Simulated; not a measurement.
# Cs2F6Si, ωPBEh: a self-consistent calculation at fixed positions

Program: an electronic-structure code (development build), plane waves with its own PAW datasets. The cell is a known structure type with other elements put in, at an estimated volume. It was generated, and needn't be a real material. It carries a charge of -1 e.

## Input

Lengths are in Å, energies in eV and positions fractional. Keys for the starting density, mixing and convergence are left out.

```yaml
crystal:
  lattice:
    - [5.761239, 0.0, 0.0]
    - [-2.88062, 4.989382, 0.0]
    - [0.0, 0.0, 4.741639]
  atoms:
    - { symbol: Cs, position: [0.3333, 0.6667, 0.695] }
    - { symbol: Cs, position: [0.6667, 0.3333, 0.305] }
    - { symbol: F, position: [0.144, 0.856, 0.213] }
    - { symbol: F, position: [0.144, 0.288, 0.213] }
    - { symbol: F, position: [0.712, 0.856, 0.213] }
    - { symbol: F, position: [0.856, 0.144, 0.787] }
    - { symbol: F, position: [0.288, 0.144, 0.787] }
    - { symbol: F, position: [0.856, 0.712, 0.787] }
    - { symbol: Si, position: [0.0, 0.0, 0.0] }
kpoints:
  mp_grid: { grid: [2, 2, 3], shift: [0, 0, 0] }
magnetization:
  spin_polarized: false
scf:
  occupations: { method: cold, width: 0.01 }
hamiltonian:
  pseudopotentials: { kind: paw }
  xc: wpbeh
total_charge: -1
basis:
  ecutwfc: 420
```

## Result

The hybrid ran on the mesh above. Its free energy and density were then corrected to a 4×4×4 mesh, by adding the change that a PBE run showed between the two meshes.

- Free energy: -16830.1146 eV per cell, -1870.0127 eV per atom (its zero depends on the PAW datasets)
- Valence electrons: 65
- k-points at the start of the run: 6
- Spin: not polarised

Electrons near each atom are the smooth valence density's integral over a sphere (radii in Å: Cs 1.40, F 0.96, Si 1.40). The spheres may overlap, only waves up to 11 Å⁻¹ are summed, and the values aren't ionic charges.

| Atom | Electrons |
|---|---|
| Cs 1 | 6.80 |
| Cs 2 | 6.80 |
| F 3 | 6.82 |
| F 4 | 6.82 |
| F 5 | 6.82 |
| F 6 | 6.82 |
| F 7 | 6.82 |
| F 8 | 6.82 |
| Si 9 | 6.64 |

Long-wave Fourier components of the smooth valence density, as the integral over the cell of the density times exp(-iG·r), in electrons:

| h k l | d, Å | Re | Im |
|---|---|---|---|
| 0 1 0 | 4.989 | 9.32 | 0.00 |
| 1 0 0 | 4.989 | 9.32 | 0.00 |
| 1 -1 0 | 4.989 | 9.34 | 0.00 |
| 0 0 1 | 4.742 | 7.17 | 0.00 |
| 0 1 1 | 3.437 | 5.82 | 0.00 |
| 0 1 -1 | 3.437 | 4.53 | 0.00 |
| 1 0 1 | 3.437 | 4.53 | 0.00 |
| 1 0 -1 | 3.437 | 5.82 | 0.00 |
| 1 -1 1 | 3.437 | 5.87 | 0.00 |
| 1 -1 -1 | 3.437 | 4.54 | 0.00 |
| 1 1 0 | 2.881 | -2.54 | 0.00 |
| 1 -2 0 | 2.881 | -2.60 | 0.00 |
| 2 -1 0 | 2.881 | -2.60 | 0.00 |
| 0 2 0 | 2.495 | -14.8 | 0.00 |

This state isn't known to be the ground state.
